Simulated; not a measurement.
# Ba4S11Se, r2SCAN: a self-consistent calculation at fixed positions

Program: an electronic-structure code (development build), plane waves with its own PAW datasets. The cell is a crystal's, with a point defect. It was generated, and needn't be a real material.

## Input

Lengths are in Å, energies in eV and positions fractional. Keys for the starting density, mixing and convergence are left out.

```yaml
crystal:
  lattice:
    - [8.286263, 0.241919, 0.052675]
    - [0.280301, 10.007512, 0.042519]
    - [0.030516, 0.02126, 4.916642]
  atoms:
    - { symbol: Ba, position: [0.98416, 0.014034, 0.999816] }
    - { symbol: Ba, position: [0.494511, 0.489793, 0.049708] }
    - { symbol: Ba, position: [0.001446, 0.500076, 0.01525] }
    - { symbol: Ba, position: [0.504254, 0.982072, 0.97113] }
    - { symbol: S, position: [0.246539, 0.240683, 0.001788] }
    - { symbol: S, position: [0.76921, 0.750502, 0.042623] }
    - { symbol: Se, position: [0.733882, 0.273611, 0.041008] }
    - { symbol: S, position: [0.243565, 0.752945, 0.020146] }
    - { symbol: S, position: [0.244951, 0.506951, 0.473811] }
    - { symbol: S, position: [0.751488, 0.495037, 0.475845] }
    - { symbol: S, position: [0.749334, 0.013704, 0.483755] }
    - { symbol: S, position: [0.236763, 0.97979, 0.522178] }
    - { symbol: S, position: [0.130575, 0.309234, 0.384628] }
    - { symbol: S, position: [0.893758, 0.678385, 0.417923] }
    - { symbol: S, position: [0.618853, 0.18643, 0.655362] }
    - { symbol: S, position: [0.391047, 0.791058, 0.618286] }
kpoints:
  mp_grid: { grid: [2, 2, 4], shift: [0.5, 0.5, 0.0] }
magnetization:
  spin_polarized: false
scf:
  occupations: { method: fermi_dirac, width: 0.081 }
  lower_state_search: "off"
hamiltonian:
  pseudopotentials: { kind: paw }
  xc: r2scan
basis:
  ecutwfc: 500
```

## Result

- Free energy: -39315.0539 eV per cell, -2457.1909 eV per atom (its zero depends on the PAW datasets)
- Energy extrapolated to zero smearing: -39315.0528 eV per cell
- Valence electrons: 122
- k-points at the start of the run: 8
- Spin: not polarised

Electrons near each atom are the smooth valence density's integral over a sphere (radii in Å: Ba 1.40, S 1.32, Se 1.40). The spheres may overlap, only waves up to 11 Å⁻¹ are summed, and the values aren't ionic charges.

| Atom | Electrons |
|---|---|
| Ba 1 | 7.36 |
| Ba 2 | 7.41 |
| Ba 3 | 7.49 |
| Ba 4 | 7.46 |
| S 5 | 5.30 |
| S 6 | 5.30 |
| Se 7 | 15.11 |
| S 8 | 5.19 |
| S 9 | 5.27 |
| S 10 | 5.28 |
| S 11 | 5.36 |
| S 12 | 5.24 |
| S 13 | 5.30 |
| S 14 | 5.28 |
| S 15 | 5.38 |
| S 16 | 5.20 |

Long-wave Fourier components of the smooth valence density, as its integral over the cell times exp(-iG·r), in electrons:

| h k l | d, Å | Re | Im |
|---|---|---|---|
| 0 1 0 | 9.995 | -2.84 | -9.58 |
| 1 0 0 | 8.276 | -0.15 | 9.91 |
| 1 1 0 | 6.561 | 5.65 | 0.50 |
| 1 -1 0 | 6.203 | -15.8 | -1.96 |
| 0 2 0 | 4.997 | 3.75 | 3.65 |
| 0 0 1 | 4.916 | 21.3 | -6.39 |
| 0 1 1 | 4.426 | -2.82 | -0.96 |
| 0 1 -1 | 4.397 | 1.92 | -19.4 |
| 1 2 0 | 4.390 | 5.94 | -10.3 |
| 1 0 1 | 4.250 | 1.89 | 1.95 |
| 1 0 -1 | 4.204 | -4.84 | 16.3 |
| 1 -2 0 | 4.174 | -1.96 | -3.87 |
| 2 0 0 | 4.138 | -16.8 | -2.12 |
| 1 1 1 | 3.963 | 11.2 | 1.03 |

This state isn't known to be the ground state.
